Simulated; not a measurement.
# NiNaAg3, r2SCAN: a self-consistent calculation at fixed positions

Program: an electronic-structure code (development build), plane waves with its own PAW datasets. The cell is a known structure type with other elements put in, at an estimated volume. It was generated, and needn't be a real material.

## Input

Lengths are in Å, energies in eV and positions fractional. Keys for the starting density, mixing and convergence are left out.

```yaml
crystal:
  lattice:
    - [4.116322, 0.0, 0.0]
    - [0.0, 4.116322, 0.0]
    - [0.0, 0.0, 4.116322]
  atoms:
    - { symbol: Ni, position: [0.0, 0.0, 0.0] }
    - { symbol: Na, position: [0.5, 0.5, 0.5] }
    - { symbol: Ag, position: [0.5, 0.0, 0.0] }
    - { symbol: Ag, position: [0.0, 0.5, 0.0] }
    - { symbol: Ag, position: [0.0, 0.0, 0.5] }
kpoints:
  mp_grid: { grid: [5, 5, 5], shift: [0.0, 0.0, 0.0] }
magnetization:
  spin_polarized: false
scf:
  occupations: { method: fermi_dirac }
  lower_state_search: "off"
hamiltonian:
  pseudopotentials: { kind: paw }
  xc: r2scan
basis:
  ecutwfc: 500
```

## Result

- Free energy: -30137.1346 eV per cell, -6027.4269 eV per atom (its zero depends on the PAW datasets)
- Energy extrapolated to zero smearing: -30137.1072 eV per cell
- Valence electrons: 84
- k-points at the start of the run: 10
- Spin: not polarised

Electrons near each atom are the smooth valence density's integral over a sphere (radii in Å: Ni 1.38, Na 1.40, Ag 1.40). The spheres may overlap, only waves up to 11 Å⁻¹ are summed, and the values aren't ionic charges.

| Atom | Electrons |
|---|---|
| Ni 1 | 20.62 |
| Na 2 | 8.51 |
| Ag 3 | 18.84 |
| Ag 4 | 18.84 |
| Ag 5 | 18.84 |

Long-wave Fourier components of the smooth valence density, as its integral over the cell times exp(-iG·r), in electrons:

| h k l | d, Å | Re | Im |
|---|---|---|---|
| 0 0 1 | 4.116 | 23.1 | 0.00 |
| 0 1 0 | 4.116 | 23.1 | 0.00 |
| 1 0 0 | 4.116 | 23.1 | 0.00 |
| 0 1 1 | 2.911 | 7.71 | 0.00 |
| 0 1 -1 | 2.911 | 7.71 | 0.00 |
| 1 0 1 | 2.911 | 7.71 | 0.00 |
| 1 0 -1 | 2.911 | 7.71 | 0.00 |
| 1 1 0 | 2.911 | 7.71 | 0.00 |
| 1 -1 0 | 2.911 | 7.71 | 0.00 |
| 1 1 1 | 2.377 | -24.8 | 0.00 |
| 1 1 -1 | 2.377 | -24.8 | 0.00 |
| 1 -1 1 | 2.377 | -24.8 | 0.00 |
| 1 -1 -1 | 2.377 | -24.8 | 0.00 |
| 0 0 2 | 2.058 | 42.3 | 0.00 |

This state isn't known to be the ground state.
